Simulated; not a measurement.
# Tb2Cu2Sb4, PBE: a self-consistent calculation at fixed positions

Program: an electronic-structure code (development build), plane waves with its own PAW datasets. The cell is disordered. It was generated, and needn't be a real material.

## Input

Lengths are in Å, energies in eV and positions fractional. Keys for the starting density, mixing and convergence are left out.

```yaml
crystal:
  lattice:
    - [6.780398, -0.708438, -0.717839]
    - [-0.682401, 5.792886, -0.600098]
    - [-0.33565, -0.218753, 5.323564]
  atoms:
    - { symbol: Tb, position: [0.800082, 0.795072, 0.901824] }
    - { symbol: Tb, position: [0.532069, 0.16054, 0.6069] }
    - { symbol: Cu, position: [0.153847, 0.220527, 0.149716] }
    - { symbol: Cu, position: [0.590252, 0.405497, 0.155707] }
    - { symbol: Sb, position: [0.386174, 0.616676, 0.475027] }
    - { symbol: Sb, position: [0.974894, 0.601577, 0.43237] }
    - { symbol: Sb, position: [0.336721, 0.802802, 0.963278] }
    - { symbol: Sb, position: [0.015152, 0.189457, 0.627778] }
kpoints:
  mp_grid: { grid: [3, 3, 4], shift: [0.0, 0.5, 0.5] }
magnetization:
  spin_polarized: false
scf:
  occupations: { method: fermi_dirac }
  lower_state_search: "off"
hamiltonian:
  pseudopotentials: { kind: paw }
  xc: pbe
basis:
  ecutwfc: 420
```

## Result

- Free energy: -59066.2724 eV per cell, -7383.2841 eV per atom (its zero depends on the PAW datasets)
- Energy extrapolated to zero smearing: -59065.4193 eV per cell
- Valence electrons: 136
- k-points at the start of the run: 18
- Spin: not polarised

Electrons near each atom are the smooth valence density's integral over a sphere (radii in Å: Tb 1.40, Cu 1.40, Sb 1.40). The spheres may overlap, only waves up to 11 Å⁻¹ are summed, and the values aren't ionic charges.

| Atom | Electrons |
|---|---|
| Tb 1 | 16.89 |
| Tb 2 | 16.87 |
| Cu 3 | 18.31 |
| Cu 4 | 18.36 |
| Sb 5 | 13.28 |
| Sb 6 | 13.16 |
| Sb 7 | 13.11 |
| Sb 8 | 13.11 |

Long-wave Fourier components of the smooth valence density, as its integral over the cell times exp(-iG·r), in electrons:

| h k l | d, Å | Re | Im |
|---|---|---|---|
| 1 0 0 | 6.577 | -6.80 | -4.92 |
| 0 1 0 | 5.649 | -8.89 | -8.97 |
| 0 0 1 | 5.187 | 0.50 | -4.78 |
| 1 -1 0 | 4.887 | 14.0 | -3.71 |
| 1 0 -1 | 4.528 | 8.24 | 1.75 |
| 0 1 -1 | 4.204 | 20.6 | -14.7 |
| 1 1 0 | 3.862 | -0.44 | -4.11 |
| 1 0 1 | 3.732 | -12.7 | 3.83 |
| 1 -1 1 | 3.566 | 12.9 | -15.6 |
| 1 -1 -1 | 3.547 | 30.9 | 6.17 |
| 0 1 1 | 3.526 | -4.69 | 31.3 |
| 1 1 -1 | 3.519 | 9.42 | -7.16 |
| 2 0 0 | 3.288 | 17.8 | -6.41 |
| 2 -1 0 | 3.184 | 40.4 | 24.5 |

This state isn't known to be the ground state.
